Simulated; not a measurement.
# PdMn, r2SCAN: a self-consistent calculation at fixed positions

Program: an electronic-structure code (development build), plane waves with its own PAW datasets. The cell matches entry 1522069 of the Crystallography Open Database, at 1.605 times its volume per atom.

## Input

Lengths are in Å, energies in eV and positions fractional. Keys for the starting density, mixing and convergence are left out.

```yaml
crystal:
  lattice:
    - [3.199675, 0.0, 0.0]
    - [0.0, 3.199675, 0.0]
    - [0.0, 0.0, 3.199675]
  atoms:
    - { symbol: Pd, position: [0.5, 0.5, 0.5] }
    - { symbol: Mn, position: [0.0, 0.0, 0.0] }
kpoints:
  mp_grid: { grid: [6, 6, 6], shift: [0.5, 0.5, 0.5] }
magnetization:
  spin_polarized: false
scf:
  occupations: { method: fermi_dirac }
  lower_state_search: "off"
hamiltonian:
  pseudopotentials: { kind: paw }
  xc: r2scan
basis:
  ecutwfc: 500
```

## Result

- Free energy: -10887.3120 eV per cell, -5443.6560 eV per atom (its zero depends on the PAW datasets)
- Energy extrapolated to zero smearing: -10887.1997 eV per cell
- Valence electrons: 33
- k-points at the start of the run: 10
- Spin: not polarised

Electrons near each atom are the smooth valence density's integral over a sphere (radii in Å: Pd 1.40, Mn 1.40). The spheres may overlap, only waves up to 11 Å⁻¹ are summed, and the values aren't ionic charges.

| Atom | Electrons |
|---|---|
| Pd 1 | 17.21 |
| Mn 2 | 14.12 |

Long-wave Fourier components of the smooth valence density, as its integral over the cell times exp(-iG·r), in electrons:

| h k l | d, Å | Re | Im |
|---|---|---|---|
| 0 0 1 | 3.200 | -1.48 | 0.00 |
| 0 1 0 | 3.200 | -1.48 | 0.00 |
| 1 0 0 | 3.200 | -1.48 | 0.00 |
| 0 1 1 | 2.263 | 17.1 | 0.00 |
| 0 1 -1 | 2.263 | 17.1 | 0.00 |
| 1 0 1 | 2.263 | 17.1 | 0.00 |
| 1 0 -1 | 2.263 | 17.1 | 0.00 |
| 1 1 0 | 2.263 | 17.1 | 0.00 |
| 1 -1 0 | 2.263 | 17.1 | 0.00 |
| 1 1 1 | 1.847 | 0.40 | 0.00 |
| 1 1 -1 | 1.847 | 0.40 | 0.00 |
| 1 -1 1 | 1.847 | 0.40 | 0.00 |
| 1 -1 -1 | 1.847 | 0.40 | 0.00 |
| 0 0 2 | 1.600 | 10.7 | 0.00 |

This state isn't known to be the ground state.
